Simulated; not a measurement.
# Zn8S16, a composed functional: a self-consistent calculation at fixed positions

Program: an electronic-structure code (development build), plane waves with its own PAW datasets. The cell is a slab in vacuum. It was generated, and needn't be a real material.

## Input

Lengths are in Å, energies in eV and positions fractional. Keys for the starting density, mixing and convergence are left out.

```yaml
crystal:
  lattice:
    - [5.119255, 0.0, 0.0]
    - [2.499477, -5.263647, 0.0]
    - [0.0, 0.0, 27.910754]
  atoms:
    - { symbol: Zn, position: [0.326528, 0.326695, 0.108886] }
    - { symbol: Zn, position: [0.073665, 0.826844, 0.273049] }
    - { symbol: Zn, position: [0.796283, 0.30971, 0.438676] }
    - { symbol: Zn, position: [0.565475, 0.771319, 0.603576] }
    - { symbol: S, position: [0.368198, 0.771676, 0.012869] }
    - { symbol: S, position: [0.102255, 0.260516, 0.175053] }
    - { symbol: S, position: [0.871363, 0.738064, 0.341351] }
    - { symbol: S, position: [0.616541, 0.231576, 0.499442] }
    - { symbol: S, position: [0.042805, 0.409793, 0.050626] }
    - { symbol: S, position: [0.788575, 0.890186, 0.214601] }
    - { symbol: S, position: [0.522168, 0.397275, 0.37591] }
    - { symbol: S, position: [0.275694, 0.856335, 0.536749] }
    - { symbol: S, position: [0.711975, 0.017826, 0.087339] }
    - { symbol: S, position: [0.480602, 0.497788, 0.251523] }
    - { symbol: S, position: [0.262257, 0.962144, 0.411968] }
    - { symbol: S, position: [0.969295, 0.474798, 0.579476] }
    - { symbol: S, position: [0.401377, 0.631545, 0.127377] }
    - { symbol: S, position: [0.194511, 0.116849, 0.293321] }
    - { symbol: S, position: [0.94445, 0.629844, 0.451776] }
    - { symbol: S, position: [0.683971, 0.075427, 0.616169] }
    - { symbol: Zn, position: [0.032997, 0.955003, 0.151333] }
    - { symbol: Zn, position: [0.778192, 0.433465, 0.310706] }
    - { symbol: Zn, position: [0.531037, 0.911856, 0.479157] }
    - { symbol: Zn, position: [0.261965, 0.403426, 0.643064] }
kpoints:
  mp_grid: { grid: [4, 4, 1], shift: [0.0, 0.5, 0.0] }
magnetization:
  spin_polarized: false
scf:
  occupations: { method: cold, width: 0.015 }
  lower_state_search: "off"
hamiltonian:
  pseudopotentials: { kind: paw }
  xc: { exchange: { pbe: 0.79, b88: 0.21 }, correlation: pbesol }
basis:
  ecutwfc: 420
```

## Result

- Free energy: -41089.0793 eV per cell, -1712.0450 eV per atom (its zero depends on the PAW datasets)
- Energy extrapolated to zero smearing: -41089.0794 eV per cell
- Valence electrons: 192
- k-points at the start of the run: 8
- Spin: not polarised

Electrons near each atom are the smooth valence density's integral over a sphere (radii in Å: Zn 1.40, S 1.32). The spheres may overlap, only waves up to 11 Å⁻¹ are summed, and the values aren't ionic charges.

| Atom | Electrons |
|---|---|
| Zn 1 | 12.29 |
| Zn 2 | 12.00 |
| Zn 3 | 11.84 |
| Zn 4 | 11.64 |
| S 5 | 4.70 |
| S 6 | 5.28 |
| S 7 | 5.14 |
| S 8 | 5.35 |
| S 9 | 5.01 |
| S 10 | 5.23 |
| S 11 | 5.17 |
| S 12 | 5.18 |
| S 13 | 5.20 |
| S 14 | 5.23 |
| S 15 | 5.06 |
| S 16 | 5.26 |
| S 17 | 5.39 |
| S 18 | 5.29 |
| S 19 | 5.16 |
| S 20 | 5.27 |
| Zn 21 | 11.98 |
| Zn 22 | 11.89 |
| Zn 23 | 11.95 |
| Zn 24 | 11.12 |

Long-wave Fourier components of the smooth valence density, as its integral over the cell times exp(-iG·r), in electrons:

| h k l | d, Å | Re | Im |
|---|---|---|---|
| 0 0 1 | 27.911 | -46.2 | -68.0 |
| 0 0 2 | 13.955 | 12.4 | -35.6 |
| 0 0 3 | 9.304 | -2.89 | 0.88 |
| 0 0 4 | 6.978 | -19.9 | -9.94 |
| 0 0 5 | 5.582 | -11.3 | -21.8 |
| 0 1 0 | 5.264 | -0.92 | 1.27 |
| 0 1 1 | 5.173 | 1.01 | -8.67 |
| 0 1 -1 | 5.173 | 2.79 | 0.61 |
| 0 1 2 | 4.925 | 4.41 | -6.97 |
| 0 1 -2 | 4.925 | 5.36 | 2.97 |
| 0 0 6 | 4.652 | -2.20 | 53.6 |
| 1 0 0 | 4.624 | -1.52 | -0.94 |
| 1 1 0 | 4.583 | 2.14 | -2.74 |
| 0 1 3 | 4.581 | -49.3 | 2.54 |

This state isn't known to be the ground state.
